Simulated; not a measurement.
# S8Mg2Lu4, r2SCAN: a self-consistent calculation at fixed positions

Program: an electronic-structure code (development build), plane waves with its own PAW datasets. The cell is a known structure type with other elements put in, at an estimated volume. It was generated, and needn't be a real material.

## Input

Lengths are in Å, energies in eV and positions fractional. Keys for the starting density, mixing and convergence are left out.

```yaml
crystal:
  lattice:
    - [0.0, 5.443771, 5.443771]
    - [5.443771, 0.0, 5.443771]
    - [5.443771, 5.443771, 0.0]
  atoms:
    - { symbol: S, position: [0.383, 0.383, 0.383] }
    - { symbol: S, position: [0.399, 0.867, 0.867] }
    - { symbol: S, position: [0.383, 0.383, 0.851] }
    - { symbol: S, position: [0.867, 0.399, 0.867] }
    - { symbol: S, position: [0.851, 0.383, 0.383] }
    - { symbol: S, position: [0.867, 0.867, 0.867] }
    - { symbol: S, position: [0.383, 0.851, 0.383] }
    - { symbol: S, position: [0.867, 0.867, 0.399] }
    - { symbol: Mg, position: [0.0, 0.0, 0.0] }
    - { symbol: Mg, position: [0.25, 0.25, 0.25] }
    - { symbol: Lu, position: [0.625, 0.625, 0.625] }
    - { symbol: Lu, position: [0.125, 0.625, 0.625] }
    - { symbol: Lu, position: [0.625, 0.625, 0.125] }
    - { symbol: Lu, position: [0.625, 0.125, 0.625] }
kpoints:
  mp_grid: { grid: [3, 3, 3], shift: [0.0, 0.0, 0.0] }
magnetization:
  spin_polarized: false
scf:
  occupations: { method: fermi_dirac }
  lower_state_search: "off"
hamiltonian:
  pseudopotentials: { kind: paw }
  xc: r2scan
basis:
  ecutwfc: 500
```

## Result

- Free energy: -70104.1969 eV per cell, -5007.4426 eV per atom (its zero depends on the PAW datasets)
- Energy extrapolated to zero smearing: -70104.1969 eV per cell
- Valence electrons: 168
- k-points at the start of the run: 4
- Spin: not polarised

Electrons near each atom are the smooth valence density's integral over a sphere (radii in Å: S 1.32, Mg 1.40, Lu 1.40). The spheres may overlap, only waves up to 11 Å⁻¹ are summed, and the values aren't ionic charges.

| Atom | Electrons |
|---|---|
| S 1 | 5.52 |
| S 2 | 5.52 |
| S 3 | 5.52 |
| S 4 | 5.52 |
| S 5 | 5.52 |
| S 6 | 5.52 |
| S 7 | 5.52 |
| S 8 | 5.52 |
| Mg 9 | 8.91 |
| Mg 10 | 8.91 |
| Lu 11 | 22.93 |
| Lu 12 | 22.93 |
| Lu 13 | 22.93 |
| Lu 14 | 22.93 |

Long-wave Fourier components of the smooth valence density, as its integral over the cell times exp(-iG·r), in electrons:

| h k l | d, Å | Re | Im |
|---|---|---|---|
| 0 0 1 | 6.286 | -25.0 | 25.0 |
| 0 1 0 | 6.286 | -25.0 | 25.0 |
| 1 0 0 | 6.286 | -25.0 | 25.0 |
| 1 1 1 | 6.286 | -25.0 | -25.0 |
| 0 1 -1 | 3.849 | 15.7 | 0.00 |
| 1 0 -1 | 3.849 | 15.7 | 0.00 |
| 1 1 2 | 3.849 | 15.7 | 0.00 |
| 1 2 1 | 3.849 | 15.7 | 0.00 |
| 1 -1 0 | 3.849 | 15.7 | 0.00 |
| 2 1 1 | 3.849 | 15.7 | 0.00 |
| 0 1 2 | 3.283 | 32.3 | 32.3 |
| 0 2 1 | 3.283 | 32.3 | 32.3 |
| 1 0 2 | 3.283 | 32.3 | 32.3 |
| 1 1 -1 | 3.283 | 32.3 | -32.3 |

This state isn't known to be the ground state.
